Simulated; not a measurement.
# Lu3VSi8, r2SCAN: a self-consistent calculation at fixed positions

Program: an electronic-structure code (development build), plane waves with its own PAW datasets. The cell is a crystal's, with a point defect. It was generated, and needn't be a real material.

## Input

Lengths are in Å, energies in eV and positions fractional. Keys for the starting density, mixing and convergence are left out.

```yaml
crystal:
  lattice:
    - [5.534654, 3.119234, 0.060825]
    - [-3.569432, 6.030037, -0.121343]
    - [0.065608, -0.037783, 4.020087]
  atoms:
    - { symbol: Lu, position: [0.979392, 0.990723, 0.060827] }
    - { symbol: Lu, position: [0.014421, 0.524901, 0.010304] }
    - { symbol: Lu, position: [0.486954, 0.23104, 0.005684] }
    - { symbol: V, position: [0.496719, 0.713156, 0.016007] }
    - { symbol: Si, position: [0.173643, 0.253715, 0.494739] }
    - { symbol: Si, position: [0.168937, 0.762844, 0.466381] }
    - { symbol: Si, position: [0.690759, 0.997587, 0.51659] }
    - { symbol: Si, position: [0.666203, 0.490525, 0.455286] }
    - { symbol: Si, position: [0.325727, 0.03131, 0.479849] }
    - { symbol: Si, position: [0.319819, 0.482729, 0.531962] }
    - { symbol: Si, position: [0.847551, 0.250725, 0.527883] }
    - { symbol: Si, position: [0.876969, 0.709723, 0.466978] }
kpoints:
  mp_grid: { grid: [3, 3, 5], shift: [0.5, 0.0, 0.0] }
magnetization:
  spin_polarized: false
scf:
  occupations: { method: fermi_dirac }
  lower_state_search: "off"
hamiltonian:
  pseudopotentials: { kind: paw }
  xc: r2scan
basis:
  ecutwfc: 500
```

## Result

- Free energy: -52251.9712 eV per cell, -4354.3309 eV per atom (its zero depends on the PAW datasets)
- Energy extrapolated to zero smearing: -52251.8578 eV per cell
- Valence electrons: 120
- k-points at the start of the run: 23
- Spin: not polarised

Electrons near each atom are the smooth valence density's integral over a sphere (radii in Å: Lu 1.40, V 1.40, Si 1.40). The spheres may overlap, only waves up to 11 Å⁻¹ are summed, and the values aren't ionic charges.

| Atom | Electrons |
|---|---|
| Lu 1 | 23.25 |
| Lu 2 | 23.35 |
| Lu 3 | 23.20 |
| V 4 | 11.88 |
| Si 5 | 5.00 |
| Si 6 | 4.56 |
| Si 7 | 4.09 |
| Si 8 | 4.33 |
| Si 9 | 4.51 |
| Si 10 | 4.47 |
| Si 11 | 4.49 |
| Si 12 | 4.70 |

Long-wave Fourier components of the smooth valence density, as its integral over the cell times exp(-iG·r), in electrons:

| h k l | d, Å | Re | Im |
|---|---|---|---|
| 0 1 0 | 7.003 | -0.43 | -7.63 |
| 1 0 0 | 6.351 | 12.4 | -1.99 |
| 1 -1 0 | 4.754 | 1.64 | -11.7 |
| 1 1 0 | 4.657 | -1.69 | 19.8 |
| 0 0 1 | 4.018 | 52.0 | -11.3 |
| 0 1 -1 | 3.536 | -2.57 | 0.61 |
| 0 2 0 | 3.501 | 9.99 | -12.8 |
| 0 1 1 | 3.436 | 0.94 | -10.4 |
| 1 0 1 | 3.424 | 7.79 | -7.38 |
| 1 0 -1 | 3.367 | 6.30 | 5.95 |
| 2 0 0 | 3.175 | 55.8 | 5.10 |
| 1 -1 1 | 3.125 | -1.00 | -14.5 |
| 1 -2 0 | 3.094 | 54.5 | -1.48 |
| 1 1 -1 | 3.055 | -2.96 | 21.3 |

This state isn't known to be the ground state.
